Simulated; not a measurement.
# O6Sr2RuW, r2SCAN with spin-orbit coupling: a self-consistent calculation at fixed positions

Program: an electronic-structure code (development build), plane waves with its own PAW datasets. The cell is a known structure type with other elements put in, then strained and with its atoms displaced. It was generated, and needn't be a real material.

## Input

Lengths are in Å, energies in eV and positions fractional. Keys for the starting density, mixing and convergence are left out.

```yaml
crystal:
  lattice:
    - [0.015492, 5.376912, 0.028261]
    - [5.469413, 0.015492, -0.06916]
    - [2.79606, 2.674296, -4.281193]
  atoms:
    - { symbol: O, position: [0.235486, 0.246193, 0.541521] }
    - { symbol: O, position: [0.803538, 0.771474, 0.439652] }
    - { symbol: Sr, position: [0.716526, 0.237406, 0.527464] }
    - { symbol: Sr, position: [0.244574, 0.757311, 0.501954] }
    - { symbol: O, position: [0.288861, 0.218491, 0.989204] }
    - { symbol: O, position: [0.238897, 0.720768, 0.985909] }
    - { symbol: O, position: [0.666707, 0.786694, 0.001402] }
    - { symbol: O, position: [0.805709, 0.30019, 0.979476] }
    - { symbol: Ru, position: [0.51893, 0.503641, 0.99651] }
    - { symbol: W, position: [0.012303, 0.97101, 0.001007] }
kpoints:
  mp_grid: { grid: [4, 4, 4], shift: [0.5, 0.0, 0.5] }
magnetization:
  noncollinear: true
  spin_orbit: true
scf:
  occupations: { method: fermi_dirac }
hamiltonian:
  pseudopotentials: { kind: paw_fr }
  xc: r2scan
basis:
  ecutwfc: 500
```

## Result

- Free energy: -26776.5774 eV per cell, -2677.6577 eV per atom (its zero depends on the PAW datasets)
- Energy extrapolated to zero smearing: -26776.5326 eV per cell
- Valence electrons: 86
- k-points at the start of the run: 32
- Spin: spinor wavefunctions, with every site's spin moment under 0.01 μB

Electrons near each atom are the smooth valence density's integral over a sphere (radii in Å: O 0.95, Sr 1.40, Ru 1.40, W 1.40). The spheres may overlap, only waves up to 11 Å⁻¹ are summed, and the values aren't ionic charges.

| Atom | Electrons |
|---|---|
| O 1 | 5.74 |
| O 2 | 5.79 |
| Sr 3 | 8.06 |
| Sr 4 | 8.05 |
| O 5 | 5.79 |
| O 6 | 5.89 |
| O 7 | 5.89 |
| O 8 | 5.80 |
| Ru 9 | 16.09 |
| W 10 | 13.30 |

Long-wave Fourier components of the smooth valence density, as its integral over the cell times exp(-iG·r), in electrons:

| h k l | d, Å | Re | Im |
|---|---|---|---|
| 0 1 1 | 4.655 | 0.50 | 1.61 |
| 1 0 0 | 4.569 | -3.08 | -0.60 |
| 0 1 0 | 4.550 | -1.28 | 2.05 |
| 1 0 1 | 4.525 | -2.76 | -0.32 |
| 0 0 1 | 4.260 | 20.1 | 2.28 |
| 1 1 1 | 3.845 | 17.7 | -4.72 |
| 1 -1 0 | 3.822 | 16.5 | -3.29 |
| 1 -1 -1 | 2.881 | 14.9 | 2.42 |
| 1 1 2 | 2.869 | 15.8 | -1.69 |
| 1 1 0 | 2.840 | 15.0 | -0.57 |
| 1 -1 1 | 2.810 | 13.9 | -1.22 |
| 0 2 1 | 2.734 | 16.4 | 1.39 |
| 2 0 1 | 2.688 | 17.2 | -3.78 |
| 0 1 2 | 2.547 | -6.73 | 0.51 |

A later search on this cell and these settings reached a state 4.7 meV per atom lower, so the state above isn't the ground state.
